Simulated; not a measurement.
# K6Pd2Se4, BLYP: a self-consistent calculation at fixed positions

Program: an electronic-structure code (development build), plane waves with its own PAW datasets. The cell is a known structure type with other elements put in, then strained and with its atoms displaced. It was generated, and needn't be a real material.

## Input

Lengths are in Å, energies in eV and positions fractional. Keys for the starting density, mixing and convergence are left out.

```yaml
crystal:
  lattice:
    - [4.300754, 2.48603, 5.964181]
    - [-4.479246, 2.601701, 6.046648]
    - [0.010928, -5.003655, 5.969576]
  atoms:
    - { symbol: K, position: [0.982261, 0.545361, 0.256107] }
    - { symbol: K, position: [0.241806, 0.958448, 0.540817] }
    - { symbol: K, position: [0.497845, 0.255056, 0.974188] }
    - { symbol: K, position: [0.059192, 0.462653, 0.740617] }
    - { symbol: K, position: [0.736878, 0.050495, 0.475173] }
    - { symbol: K, position: [0.461175, 0.751404, 0.059678] }
    - { symbol: Pd, position: [0.985161, 0.00836, 0.977424] }
    - { symbol: Pd, position: [0.481953, 0.49165, 0.523548] }
    - { symbol: Se, position: [0.118503, 0.125833, 0.138186] }
    - { symbol: Se, position: [0.371062, 0.348686, 0.388407] }
    - { symbol: Se, position: [0.856718, 0.863523, 0.88894] }
    - { symbol: Se, position: [0.645203, 0.631884, 0.616231] }
kpoints:
  mp_grid: { grid: [3, 3, 3], shift: [0.5, 0.0, 0.0] }
magnetization:
  spin_polarized: false
scf:
  occupations: { method: fermi_dirac }
  lower_state_search: "off"
hamiltonian:
  pseudopotentials: { kind: paw }
  xc: blyp
basis:
  ecutwfc: 420
```

## Result

- Free energy: -45167.4676 eV per cell, -3763.9556 eV per atom (its zero depends on the PAW datasets)
- Energy extrapolated to zero smearing: -45167.2597 eV per cell
- Valence electrons: 154
- k-points at the start of the run: 14
- Spin: not polarised

Electrons near each atom are the smooth valence density's integral over a sphere (radii in Å: K 1.40, Pd 1.40, Se 1.40). The spheres may overlap, only waves up to 11 Å⁻¹ are summed, and the values aren't ionic charges.

| Atom | Electrons |
|---|---|
| K 1 | 7.86 |
| K 2 | 7.85 |
| K 3 | 7.85 |
| K 4 | 7.86 |
| K 5 | 7.86 |
| K 6 | 7.84 |
| Pd 7 | 17.41 |
| Pd 8 | 17.33 |
| Se 9 | 15.06 |
| Se 10 | 15.15 |
| Se 11 | 15.26 |
| Se 12 | 15.06 |

Long-wave Fourier components of the smooth valence density, as its integral over the cell times exp(-iG·r), in electrons:

| h k l | d, Å | Re | Im |
|---|---|---|---|
| 0 1 0 | 7.112 | 1.20 | -2.30 |
| 0 0 1 | 6.935 | -2.51 | 2.47 |
| 1 0 0 | 6.895 | 0.27 | -1.72 |
| 1 1 1 | 5.992 | -1.68 | 1.79 |
| 1 1 0 | 5.805 | 15.6 | 5.57 |
| 0 1 1 | 5.792 | 23.2 | 0.47 |
| 1 0 1 | 5.778 | 21.8 | 2.56 |
| 0 1 -1 | 4.415 | 63.4 | 4.77 |
| 1 -1 0 | 4.388 | 65.3 | 1.83 |
| 1 0 -1 | 4.316 | 62.8 | 3.81 |
| 1 2 1 | 3.914 | -18.4 | 0.51 |
| 1 1 2 | 3.846 | -18.2 | 3.55 |
| 2 1 1 | 3.836 | -12.4 | 5.65 |
| 1 -1 1 | 3.737 | 0.64 | 7.43 |

This state isn't known to be the ground state.
